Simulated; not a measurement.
# Ag2P2Nb2, a composed functional: a self-consistent calculation at fixed positions

Program: an electronic-structure code (development build), plane waves with its own PAW datasets. The cell is a known structure type with other elements put in, at an estimated volume. It was generated, and needn't be a real material.

## Input

Lengths are in Å, energies in eV and positions fractional. Keys for the starting density, mixing and convergence are left out.

```yaml
crystal:
  lattice:
    - [1.984917, 3.437975, 0.0]
    - [-1.984917, 3.437975, 0.0]
    - [0.0, 0.0, 7.277576]
  atoms:
    - { symbol: Ag, position: [0.3333, 0.3334, 0.75] }
    - { symbol: Ag, position: [0.6666, 0.6667, 0.25] }
    - { symbol: P, position: [0.3333, 0.3334, 0.25] }
    - { symbol: P, position: [0.6666, 0.6667, 0.75] }
    - { symbol: Nb, position: [0.0, 0.0, 0.0] }
    - { symbol: Nb, position: [0.0, 0.0, 0.5] }
kpoints:
  mp_grid: { grid: [5, 5, 3], shift: [0.0, 0.0, 0.0] }
magnetization:
  spin_polarized: false
scf:
  occupations: { method: fermi_dirac }
  lower_state_search: "off"
hamiltonian:
  pseudopotentials: { kind: paw }
  xc: { exchange: pbe, correlation: lda }
basis:
  ecutwfc: 420
```

## Result

- Free energy: -26022.0531 eV per cell, -4337.0088 eV per atom (its zero depends on the PAW datasets)
- Energy extrapolated to zero smearing: -26021.9691 eV per cell
- Valence electrons: 74
- k-points at the start of the run: 18
- Spin: not polarised

Electrons near each atom are the smooth valence density's integral over a sphere (radii in Å: Ag 1.40, P 1.39, Nb 1.40). The spheres may overlap, only waves up to 11 Å⁻¹ are summed, and the values aren't ionic charges.

| Atom | Electrons |
|---|---|
| Ag 1 | 18.72 |
| Ag 2 | 18.72 |
| P 3 | 5.07 |
| P 4 | 5.07 |
| Nb 5 | 11.19 |
| Nb 6 | 11.19 |

Long-wave Fourier components of the smooth valence density, as its integral over the cell times exp(-iG·r), in electrons:

| h k l | d, Å | Re | Im |
|---|---|---|---|
| 0 0 2 | 3.639 | -17.0 | 0.00 |
| 0 1 0 | 3.438 | -0.60 | 0.01 |
| 1 0 0 | 3.438 | -0.60 | -0.01 |
| 1 1 0 | 3.438 | -0.59 | 0.00 |
| 0 1 1 | 3.109 | 19.0 | -0.01 |
| 0 1 -1 | 3.109 | -19.0 | 0.01 |
| 1 0 1 | 3.109 | 19.0 | 0.01 |
| 1 0 -1 | 3.109 | -19.0 | -0.01 |
| 1 1 1 | 3.109 | -19.0 | 0.00 |
| 1 1 -1 | 3.109 | 19.0 | 0.00 |
| 0 1 2 | 2.499 | 22.6 | 0.00 |
| 0 1 -2 | 2.499 | 22.6 | 0.00 |
| 1 0 2 | 2.499 | 22.6 | 0.00 |
| 1 0 -2 | 2.499 | 22.6 | 0.00 |

This state isn't known to be the ground state.
